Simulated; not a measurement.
# Ir4Ge4Ce2, PBE: a self-consistent calculation at fixed positions

Program: an electronic-structure code (development build), plane waves with its own PAW datasets. The cell is a slab in vacuum. It was generated, and needn't be a real material.

## Input

Lengths are in Å, energies in eV and positions fractional. Keys for the starting density, mixing and convergence are left out.

```yaml
crystal:
  lattice:
    - [5.934674, 0.0, 0.0]
    - [0.218411, 10.088241, 0.0]
    - [0.0, 0.0, 14.205704]
  atoms:
    - { symbol: Ir, position: [0.644242, 0.999575, 0.152144] }
    - { symbol: Ir, position: [0.132256, 0.996619, 0.158488] }
    - { symbol: Ge, position: [0.881255, 0.1468, 0.049085] }
    - { symbol: Ge, position: [0.379794, 0.870905, 0.050712] }
    - { symbol: Ce, position: [0.884134, 0.747131, 0.051647] }
    - { symbol: Ce, position: [0.374827, 0.263149, 0.050341] }
    - { symbol: Ge, position: [0.622677, 0.49955, 0.153344] }
    - { symbol: Ge, position: [0.148557, 0.507229, 0.149519] }
    - { symbol: Ir, position: [0.868977, 0.372717, 0.051901] }
    - { symbol: Ir, position: [0.370919, 0.630618, 0.042446] }
kpoints:
  mp_grid: { grid: [3, 2, 1], shift: [0.0, 0.5, 0.0] }
magnetization:
  spin_polarized: false
scf:
  occupations: { method: fermi_dirac }
  lower_state_search: "off"
hamiltonian:
  pseudopotentials: { kind: paw }
  xc: pbe
basis:
  ecutwfc: 420
```

## Result

- Free energy: -78067.4612 eV per cell, -7806.7461 eV per atom (its zero depends on the PAW datasets)
- Energy extrapolated to zero smearing: -78067.0745 eV per cell
- Valence electrons: 148
- k-points at the start of the run: 3
- Spin: not polarised

Electrons near each atom are the smooth valence density's integral over a sphere (radii in Å: Ir 1.40, Ge 1.40, Ce 1.40). The spheres may overlap, only waves up to 11 Å⁻¹ are summed, and the values aren't ionic charges.

| Atom | Electrons |
|---|---|
| Ir 1 | 15.75 |
| Ir 2 | 15.74 |
| Ge 3 | 13.15 |
| Ge 4 | 13.10 |
| Ce 5 | 9.24 |
| Ce 6 | 9.26 |
| Ge 7 | 12.96 |
| Ge 8 | 12.98 |
| Ir 9 | 16.02 |
| Ir 10 | 15.97 |

Long-wave Fourier components of the smooth valence density, as the integral over the cell of the density times exp(-iG·r), in electrons:

| h k l | d, Å | Re | Im |
|---|---|---|---|
| 0 0 1 | 14.206 | 114 | -75.2 |
| 0 1 0 | 10.088 | -0.64 | 0.26 |
| 0 1 1 | 8.225 | -3.18 | -3.29 |
| 0 1 -1 | 8.225 | -3.34 | 3.33 |
| 0 0 2 | 7.103 | 42.2 | -97.1 |
| 1 0 0 | 5.933 | -0.36 | -0.97 |
| 0 1 2 | 5.808 | -7.48 | -1.76 |
| 0 1 -2 | 5.808 | -6.82 | 1.11 |
| 1 0 1 | 5.475 | -0.58 | -0.84 |
| 1 0 -1 | 5.475 | -0.24 | -0.50 |
| 1 1 0 | 5.163 | 18.9 | -13.8 |
| 1 -1 0 | 5.067 | -15.2 | 16.5 |
| 0 2 0 | 5.044 | 30.6 | 1.21 |
| 1 1 1 | 4.853 | 13.2 | -20.1 |

This state isn't known to be the ground state. Spin polarisation was switched off, and a magnetic state may lie much lower.
